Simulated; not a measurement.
# O2Se2La2Cu2, r2SCAN: a self-consistent calculation at fixed positions

Program: an electronic-structure code (development build), plane waves with its own PAW datasets. The cell is a known structure type with other elements put in, at an estimated volume. It was generated, and needn't be a real material.

## Input

Lengths are in Å, energies in eV and positions fractional. Keys for the starting density, mixing and convergence are left out.

```yaml
crystal:
  lattice:
    - [4.04677695, 0.0, 0.0]
    - [0.0, 4.04677695, 0.0]
    - [0.0, 0.0, 8.62512013]
  atoms:
    - { symbol: O, position: [0.25, 0.75, 0.0] }
    - { symbol: O, position: [0.75, 0.25, 0.0] }
    - { symbol: Se, position: [0.25, 0.25, 0.661] }
    - { symbol: Se, position: [0.75, 0.75, 0.339] }
    - { symbol: La, position: [0.25, 0.25, 0.1478] }
    - { symbol: La, position: [0.75, 0.75, 0.8522] }
    - { symbol: Cu, position: [0.25, 0.75, 0.5] }
    - { symbol: Cu, position: [0.75, 0.25, 0.5] }
kpoints:
  mp_grid: { grid: [5, 5, 2], shift: [0.5, 0.5, 0.0] }
magnetization:
  spin_polarized: false
scf:
  occupations: { method: fermi_dirac }
  lower_state_search: "off"
hamiltonian:
  pseudopotentials: { kind: paw }
  xc: r2scan
basis:
  ecutwfc: 500
```

## Result

- Free energy: -37897.7432 eV per cell, -4737.2179 eV per atom (its zero depends on the PAW datasets)
- Energy extrapolated to zero smearing: -37897.7432 eV per cell
- Valence electrons: 104
- k-points at the start of the run: 12
- Spin: not polarised

Electrons near each atom are the smooth valence density's integral over a sphere (radii in Å: O 0.95, Se 1.40, La 1.40, Cu 1.40). The spheres may overlap, only waves up to 11 Å⁻¹ are summed, and the values aren't ionic charges.

| Atom | Electrons |
|---|---|
| O 1 | 5.75 |
| O 2 | 5.75 |
| Se 3 | 15.24 |
| Se 4 | 15.24 |
| La 5 | 8.28 |
| La 6 | 8.28 |
| Cu 7 | 18.59 |
| Cu 8 | 18.59 |

Long-wave Fourier components of the smooth valence density, as its integral over the cell times exp(-iG·r), in electrons:

| h k l | d, Å | Re | Im |
|---|---|---|---|
| 0 0 1 | 8.625 | -29.6 | 0.00 |
| 0 0 2 | 4.313 | 28.8 | 0.00 |
| 0 1 1 | 3.664 | 12.2 | 0.00 |
| 0 1 -1 | 3.664 | -12.2 | 0.00 |
| 1 0 1 | 3.664 | 12.2 | 0.00 |
| 1 0 -1 | 3.664 | -12.2 | 0.00 |
| 0 1 2 | 2.951 | -26.9 | 0.00 |
| 0 1 -2 | 2.951 | 26.9 | 0.00 |
| 1 0 2 | 2.951 | -26.9 | 0.00 |
| 1 0 -2 | 2.951 | 26.9 | 0.00 |
| 0 0 3 | 2.875 | -5.64 | 0.00 |
| 1 1 0 | 2.861 | 8.92 | 0.00 |
| 1 -1 0 | 2.861 | -8.92 | 0.00 |
| 1 1 1 | 2.716 | -12.5 | 0.00 |

This state isn't known to be the ground state.
